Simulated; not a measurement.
# Hf3Si2Al2, PBE: a self-consistent calculation at fixed positions

Program: an electronic-structure code (development build), plane waves with its own PAW datasets. The cell is a known structure type with other elements put in, at an estimated volume. It was generated, and needn't be a real material.

## Input

Lengths are in Å, energies in eV and positions fractional. Keys for the starting density, mixing and convergence are left out.

```yaml
crystal:
  lattice:
    - [0.0, 0.0, 4.476705]
    - [3.704008, 0.0, 0.0]
    - [1.852004, 8.621247, -2.238352]
  atoms:
    - { symbol: Hf, position: [0.0, 0.5, 0.0] }
    - { symbol: Si, position: [0.3665, 0.6335, 0.733] }
    - { symbol: Si, position: [0.6335, 0.3665, 0.267] }
    - { symbol: Al, position: [0.4357, 0.0643, 0.8714] }
    - { symbol: Al, position: [0.5643, 0.9357, 0.1286] }
    - { symbol: Hf, position: [0.185, 0.815, 0.37] }
    - { symbol: Hf, position: [0.815, 0.185, 0.63] }
kpoints:
  mp_grid: { grid: [4, 5, 2], shift: [0.0, 0.5, 0.0] }
magnetization:
  spin_polarized: false
scf:
  occupations: { method: fermi_dirac, width: 0.0167 }
  lower_state_search: "off"
hamiltonian:
  pseudopotentials: { kind: paw }
  xc: pbe
basis:
  ecutwfc: 420
```

## Result

- Free energy: -49510.3159 eV per cell, -7072.9023 eV per atom (its zero depends on the PAW datasets)
- Energy extrapolated to zero smearing: -49510.3139 eV per cell
- Valence electrons: 92
- k-points at the start of the run: 22
- Spin: not polarised

Electrons near each atom are the smooth valence density's integral over a sphere (radii in Å: Hf 1.40, Si 1.40, Al 1.40). The spheres may overlap, only waves up to 11 Å⁻¹ are summed, and the values aren't ionic charges.

| Atom | Electrons |
|---|---|
| Hf 1 | 23.73 |
| Si 2 | 3.58 |
| Si 3 | 3.58 |
| Al 4 | 2.80 |
| Al 5 | 2.80 |
| Hf 6 | 23.67 |
| Hf 7 | 23.67 |

Long-wave Fourier components of the smooth valence density, as its integral over the cell times exp(-iG·r), in electrons:

| h k l | d, Å | Re | Im |
|---|---|---|---|
| 0 0 1 | 8.621 | -6.34 | 0.00 |
| 1 0 0 | 4.333 | 32.0 | 0.00 |
| 1 0 -1 | 4.333 | 32.0 | 0.00 |
| 0 0 2 | 4.311 | 13.9 | 0.00 |
| 0 1 0 | 3.621 | -4.34 | 0.00 |
| 0 1 1 | 3.621 | -4.34 | 0.00 |
| 1 0 1 | 3.532 | -14.8 | 0.00 |
| 1 0 -2 | 3.532 | -14.8 | 0.00 |
| 0 1 2 | 3.114 | -48.5 | 0.00 |
| 0 1 -1 | 3.114 | -48.5 | 0.00 |
| 0 0 3 | 2.874 | 42.4 | 0.00 |
| 1 1 0 | 2.854 | 17.6 | 0.00 |
| 1 -1 -1 | 2.854 | 17.7 | 0.00 |
| 1 0 2 | 2.732 | 46.1 | 0.00 |

This state isn't known to be the ground state.
